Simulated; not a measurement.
# Ga4S4I4Se, a composed functional: a self-consistent calculation at fixed positions

Program: an electronic-structure code (development build), plane waves with its own PAW datasets. The cell is a crystal's, with a point defect. It was generated, and needn't be a real material.

## Input

Lengths are in Å, energies in eV and positions fractional. Keys for the starting density, mixing and convergence are left out.

```yaml
crystal:
  lattice:
    - [0.00051, 5.58854, 5.503213]
    - [5.239474, 0.044096, 5.459627]
    - [5.371826, 5.677306, -0.088256]
  atoms:
    - { symbol: Ga, position: [0.400697, 0.416686, 0.404872] }
    - { symbol: Ga, position: [0.81017, 0.397519, 0.382697] }
    - { symbol: Ga, position: [0.4272, 0.406296, 0.77207] }
    - { symbol: Ga, position: [0.390896, 0.786624, 0.399257] }
    - { symbol: S, position: [0.597626, 0.610866, 0.638128] }
    - { symbol: S, position: [0.127646, 0.612991, 0.620052] }
    - { symbol: S, position: [0.626728, 0.591814, 0.130093] }
    - { symbol: S, position: [0.620934, 0.140664, 0.593484] }
    - { symbol: I, position: [0.112576, 0.150575, 0.135789] }
    - { symbol: I, position: [0.620695, 0.147316, 0.105768] }
    - { symbol: I, position: [0.098318, 0.147593, 0.648194] }
    - { symbol: I, position: [0.124865, 0.634947, 0.125394] }
    - { symbol: Se, position: [0.787083, 0.877593, 0.42467] }
kpoints:
  mp_grid: { grid: [3, 3, 3], shift: [0.0, 0.5, 0.5] }
magnetization:
  spin_polarized: false
scf:
  occupations: { method: fermi_dirac }
  lower_state_search: "off"
hamiltonian:
  pseudopotentials: { kind: paw }
  xc: { exchange: { b88: 0.54, slater: 0.46 }, correlation: vwn5 }
total_charge: 2
basis:
  ecutwfc: 420
```

## Result

- Free energy: -54096.6748 eV per cell, -4161.2827 eV per atom (its zero depends on the PAW datasets)
- Energy extrapolated to zero smearing: -54096.6038 eV per cell
- Valence electrons: 158
- k-points at the start of the run: 14
- Spin: not polarised

Electrons near each atom are the smooth valence density's integral over a sphere (radii in Å: Ga 1.40, S 1.32, I 1.40, Se 1.40). The spheres may overlap, only waves up to 11 Å⁻¹ are summed, and the values aren't ionic charges.

| Atom | Electrons |
|---|---|
| Ga 1 | 12.16 |
| Ga 2 | 11.89 |
| Ga 3 | 12.14 |
| Ga 4 | 11.79 |
| S 5 | 5.37 |
| S 6 | 5.21 |
| S 7 | 5.18 |
| S 8 | 5.37 |
| I 9 | 15.02 |
| I 10 | 14.95 |
| I 11 | 14.97 |
| I 12 | 14.99 |
| Se 13 | 14.78 |

Long-wave Fourier components of the smooth valence density, as its integral over the cell times exp(-iG·r), in electrons:

| h k l | d, Å | Re | Im |
|---|---|---|---|
| 0 0 1 | 6.444 | -23.4 | -29.0 |
| 1 0 0 | 6.307 | -5.73 | -6.94 |
| 1 1 1 | 6.305 | -0.17 | 12.7 |
| 0 1 0 | 6.235 | -7.96 | -17.3 |
| 1 0 1 | 5.609 | 16.9 | -13.2 |
| 1 1 0 | 5.524 | 15.1 | 11.1 |
| 0 1 1 | 5.303 | 12.6 | -12.4 |
| 0 1 -1 | 3.951 | -6.25 | -6.92 |
| 2 1 1 | 3.921 | 13.4 | 9.65 |
| 1 1 2 | 3.901 | -6.29 | 11.9 |
| 1 0 -1 | 3.873 | -2.21 | -5.00 |
| 1 -1 0 | 3.808 | 13.0 | 10.3 |
| 1 2 1 | 3.780 | 19.0 | 3.97 |
| 1 0 2 | 3.398 | -16.7 | -10.8 |

This state isn't known to be the ground state.
